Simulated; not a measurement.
# Mg8Sb8Ba4Os, r2SCAN: a self-consistent calculation at fixed positions

Program: an electronic-structure code (development build), plane waves with its own PAW datasets. The cell is a crystal's, with a point defect. It was generated, and needn't be a real material.

## Input

Lengths are in Å, energies in eV and positions fractional. Keys for the starting density, mixing and convergence are left out.

```yaml
crystal:
  lattice:
    - [7.031784, 3.964642, -0.042853]
    - [-4.83646, 8.186673, 0.122454]
    - [-0.088369, 0.069034, 7.988225]
  atoms:
    - { symbol: Mg, position: [0.179702, 0.257109, 0.612895] }
    - { symbol: Mg, position: [0.13459, 0.750075, 0.636405] }
    - { symbol: Mg, position: [0.656607, 0.041896, 0.562652] }
    - { symbol: Mg, position: [0.68493, 0.484316, 0.632756] }
    - { symbol: Mg, position: [0.346712, 0.500993, 0.372415] }
    - { symbol: Mg, position: [0.298112, 0.013017, 0.363291] }
    - { symbol: Mg, position: [0.832783, 0.243929, 0.379936] }
    - { symbol: Mg, position: [0.811014, 0.744896, 0.364208] }
    - { symbol: Sb, position: [0.17137, 0.239304, 0.265558] }
    - { symbol: Sb, position: [0.119821, 0.75683, 0.288757] }
    - { symbol: Sb, position: [0.63336, 0.967958, 0.267027] }
    - { symbol: Sb, position: [0.6684, 0.506175, 0.286289] }
    - { symbol: Sb, position: [0.315877, 0.476981, 0.741845] }
    - { symbol: Sb, position: [0.301505, 0.986402, 0.766147] }
    - { symbol: Sb, position: [0.802991, 0.231946, 0.747032] }
    - { symbol: Sb, position: [0.821324, 0.751286, 0.719592] }
    - { symbol: Ba, position: [0.987788, 0.028319, 0.023661] }
    - { symbol: Ba, position: [0.967537, 0.537074, 0.048926] }
    - { symbol: Ba, position: [0.474539, 0.724124, 0.040629] }
    - { symbol: Ba, position: [0.472527, 0.278853, 0.990516] }
    - { symbol: Os, position: [0.995823, 0.002306, 0.490844] }
kpoints:
  mp_grid: { grid: [3, 2, 3], shift: [0.5, 0.5, 0.5] }
magnetization:
  spin_polarized: false
scf:
  occupations: { method: fermi_dirac }
  lower_state_search: "off"
hamiltonian:
  pseudopotentials: { kind: paw }
  xc: r2scan
basis:
  ecutwfc: 500
```

## Result

- Free energy: -102670.0291 eV per cell, -4889.0490 eV per atom (its zero depends on the PAW datasets)
- Energy extrapolated to zero smearing: -102669.9052 eV per cell
- Valence electrons: 256
- k-points at the start of the run: 9
- Spin: not polarised

Electrons near each atom are the smooth valence density's integral over a sphere (radii in Å: Mg 1.40, Sb 1.40, Ba 1.40, Os 1.40). The spheres may overlap, only waves up to 11 Å⁻¹ are summed, and the values aren't ionic charges.

| Atom | Electrons |
|---|---|
| Mg 1 | 8.98 |
| Mg 2 | 9.00 |
| Mg 3 | 9.11 |
| Mg 4 | 8.91 |
| Mg 5 | 8.88 |
| Mg 6 | 9.11 |
| Mg 7 | 8.92 |
| Mg 8 | 9.20 |
| Sb 9 | 13.36 |
| Sb 10 | 13.36 |
| Sb 11 | 13.35 |
| Sb 12 | 13.45 |
| Sb 13 | 13.33 |
| Sb 14 | 13.17 |
| Sb 15 | 13.30 |
| Sb 16 | 13.25 |
| Ba 17 | 7.41 |
| Ba 18 | 7.42 |
| Ba 19 | 7.40 |
| Ba 20 | 7.43 |
| Os 21 | 14.60 |

Long-wave Fourier components of the smooth valence density, as its integral over the cell times exp(-iG·r), in electrons:

| h k l | d, Å | Re | Im |
|---|---|---|---|
| 0 1 0 | 9.504 | 14.7 | -1.11 |
| 1 0 0 | 8.070 | 17.3 | 1.48 |
| 0 0 1 | 7.986 | -47.2 | -9.01 |
| 1 -1 0 | 6.213 | 23.4 | -10.1 |
| 0 1 1 | 6.193 | -7.07 | -2.49 |
| 1 1 0 | 6.092 | 12.7 | 2.30 |
| 0 1 -1 | 6.038 | -21.0 | 3.89 |
| 1 0 -1 | 5.706 | -18.0 | -6.28 |
| 1 0 1 | 5.648 | -12.9 | -6.54 |
| 1 -1 -1 | 4.964 | -15.3 | 6.43 |
| 1 1 1 | 4.864 | -17.8 | 3.91 |
| 1 -1 1 | 4.846 | -8.91 | -3.83 |
| 1 1 -1 | 4.823 | -3.39 | -13.6 |
| 0 2 0 | 4.752 | 9.94 | -3.43 |

This state isn't known to be the ground state.
